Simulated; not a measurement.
# AlNiF6, r2SCAN: a self-consistent calculation at fixed positions

Program: an electronic-structure code (development build), plane waves with its own PAW datasets. The cell is a known structure type with other elements put in, then strained and with its atoms displaced. It was generated, and needn't be a real material.

## Input

Lengths are in Å, energies in eV and positions fractional. Keys for the starting density, mixing and convergence are left out.

```yaml
crystal:
  lattice:
    - [2.539403, 4.107551, -0.003915]
    - [-2.447677, 4.054593, 0.057325]
    - [-0.085429, -2.693091, 4.191987]
  atoms:
    - { symbol: Al, position: [0.483488, 0.444651, 0.502439] }
    - { symbol: Ni, position: [0.01433, 0.029121, 0.045086] }
    - { symbol: F, position: [0.215267, 0.646766, 0.745673] }
    - { symbol: F, position: [0.870575, 0.308549, 0.763449] }
    - { symbol: F, position: [0.634795, 0.905834, 0.793818] }
    - { symbol: F, position: [0.817736, 0.342761, 0.239972] }
    - { symbol: F, position: [0.069549, 0.763661, 0.225611] }
    - { symbol: F, position: [0.375123, 0.113625, 0.248354] }
kpoints:
  mp_grid: { grid: [5, 5, 4], shift: [0.0, 0.0, 0.5] }
magnetization:
  spin_polarized: true
scf:
  occupations: { method: fermi_dirac, width: 0.0259 }
hamiltonian:
  pseudopotentials: { kind: paw }
  xc: r2scan
basis:
  ecutwfc: 500
```

## Result

- Free energy: -11245.8637 eV per cell, -1405.7330 eV per atom (its zero depends on the PAW datasets)
- Energy extrapolated to zero smearing: -11245.8637 eV per cell
- Valence electrons: 63
- k-points at the start of the run: 50
- Spin: collinear
- Total spin moment of the cell: about 1.0 μB

Electrons near each atom are the smooth valence density's integral over a sphere (radii in Å: Al 1.40, Ni 1.38, F 0.96). The spheres may overlap, only waves up to 11 Å⁻¹ are summed, and the values aren't ionic charges. The spin moments are the program's own, from other spheres that don't overlap.

| Atom | Electrons | Spin moment, μB |
|---|---|---|
| Al 1 | 3.86 | 0.00 |
| Ni 2 | 20.58 | 0.75 |
| F 3 | 6.77 | 0.00 |
| F 4 | 6.81 | 0.04 |
| F 5 | 6.74 | 0.03 |
| F 6 | 6.95 | -0.03 |
| F 7 | 6.82 | 0.09 |
| F 8 | 6.94 | 0.02 |

Long-wave Fourier components of the smooth valence density, as its integral over the cell times exp(-iG·r), in electrons:

| h k l | d, Å | Re | Im |
|---|---|---|---|
| 0 0 1 | 4.208 | 16.9 | -4.15 |
| 1 0 0 | 4.049 | 19.2 | 0.34 |
| 0 1 0 | 4.031 | 14.8 | -3.38 |
| 1 1 -1 | 3.867 | 14.0 | -0.63 |
| 1 0 -1 | 3.577 | 18.8 | 6.55 |
| 0 1 -1 | 3.459 | 20.8 | 5.19 |
| 1 1 0 | 3.448 | 14.8 | -3.11 |
| 0 1 1 | 2.561 | 7.49 | -7.09 |
| 1 0 1 | 2.526 | 8.01 | -4.75 |
| 1 -1 0 | 2.493 | -4.37 | -0.42 |
| 1 1 -2 | 2.480 | 9.33 | 6.88 |
| 2 1 -1 | 2.410 | -1.02 | -0.67 |
| 1 2 -1 | 2.366 | 1.99 | -0.53 |
| 1 0 -2 | 2.191 | 8.58 | 6.86 |

This state isn't known to be the ground state.
